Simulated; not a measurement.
# Ho4CuSi4, PBE: a self-consistent calculation at fixed positions

Program: an electronic-structure code (development build), plane waves with its own PAW datasets. The cell is a known structure type with other elements put in, then strained and with its atoms displaced. It was generated, and needn't be a real material.

## Input

Lengths are in Å, energies in eV and positions fractional. Keys for the starting density, mixing and convergence are left out.

```yaml
crystal:
  lattice:
    - [-0.175985, 3.816817, -0.147003]
    - [5.283471, -2.135898, -0.016372]
    - [-1.973868, 2.316535, -8.026603]
  atoms:
    - { symbol: Ho, position: [0.116878, 0.845481, 0.632486] }
    - { symbol: Ho, position: [0.890313, 0.145204, 0.37703] }
    - { symbol: Ho, position: [0.729759, 0.333768, 0.846204] }
    - { symbol: Ho, position: [0.322193, 0.674338, 0.146773] }
    - { symbol: Cu, position: [0.030422, 0.032333, 0.002239] }
    - { symbol: Si, position: [0.3389, 0.378158, 0.61957] }
    - { symbol: Si, position: [0.574457, 0.601675, 0.383448] }
    - { symbol: Si, position: [0.436265, 0.767367, 0.837711] }
    - { symbol: Si, position: [0.550348, 0.231028, 0.154397] }
kpoints:
  mp_grid: { grid: [5, 4, 3], shift: [0.5, 0.5, 0.0] }
magnetization:
  spin_polarized: false
scf:
  occupations: { method: fermi_dirac }
  lower_state_search: "off"
hamiltonian:
  pseudopotentials: { kind: paw }
  xc: pbe
basis:
  ecutwfc: 420
```

## Result

- Free energy: -54439.0133 eV per cell, -6048.7793 eV per atom (its zero depends on the PAW datasets)
- Energy extrapolated to zero smearing: -54437.7986 eV per cell
- Valence electrons: 119
- k-points at the start of the run: 30
- Spin: not polarised

Electrons near each atom are the smooth valence density's integral over a sphere (radii in Å: Ho 1.40, Cu 1.40, Si 1.40). The spheres may overlap, only waves up to 11 Å⁻¹ are summed, and the values aren't ionic charges.

| Atom | Electrons |
|---|---|
| Ho 1 | 19.26 |
| Ho 2 | 19.23 |
| Ho 3 | 19.31 |
| Ho 4 | 19.18 |
| Cu 5 | 18.88 |
| Si 6 | 3.73 |
| Si 7 | 3.66 |
| Si 8 | 3.74 |
| Si 9 | 3.75 |

Long-wave Fourier components of the smooth valence density, as its integral over the cell times exp(-iG·r), in electrons:

| h k l | d, Å | Re | Im |
|---|---|---|---|
| 0 0 1 | 7.965 | 12.6 | 1.21 |
| 0 1 0 | 5.066 | 17.1 | -2.70 |
| 0 1 -1 | 4.747 | -6.49 | -1.26 |
| 0 0 2 | 3.983 | 3.70 | -0.90 |
| 0 1 1 | 3.921 | -1.21 | -3.39 |
| 1 -1 1 | 3.671 | 38.3 | -3.38 |
| 0 1 -2 | 3.507 | -25.2 | -3.46 |
| 1 -1 0 | 3.436 | -6.11 | 3.83 |
| 1 0 1 | 3.398 | -11.9 | 1.67 |
| 1 0 0 | 3.394 | 24.1 | -2.85 |
| 1 -1 2 | 3.241 | 10.9 | 0.43 |
| 1 0 2 | 2.912 | -25.6 | 0.70 |
| 1 0 -1 | 2.905 | 2.11 | -5.74 |
| 0 1 2 | 2.855 | 56.9 | -3.60 |

This state isn't known to be the ground state.
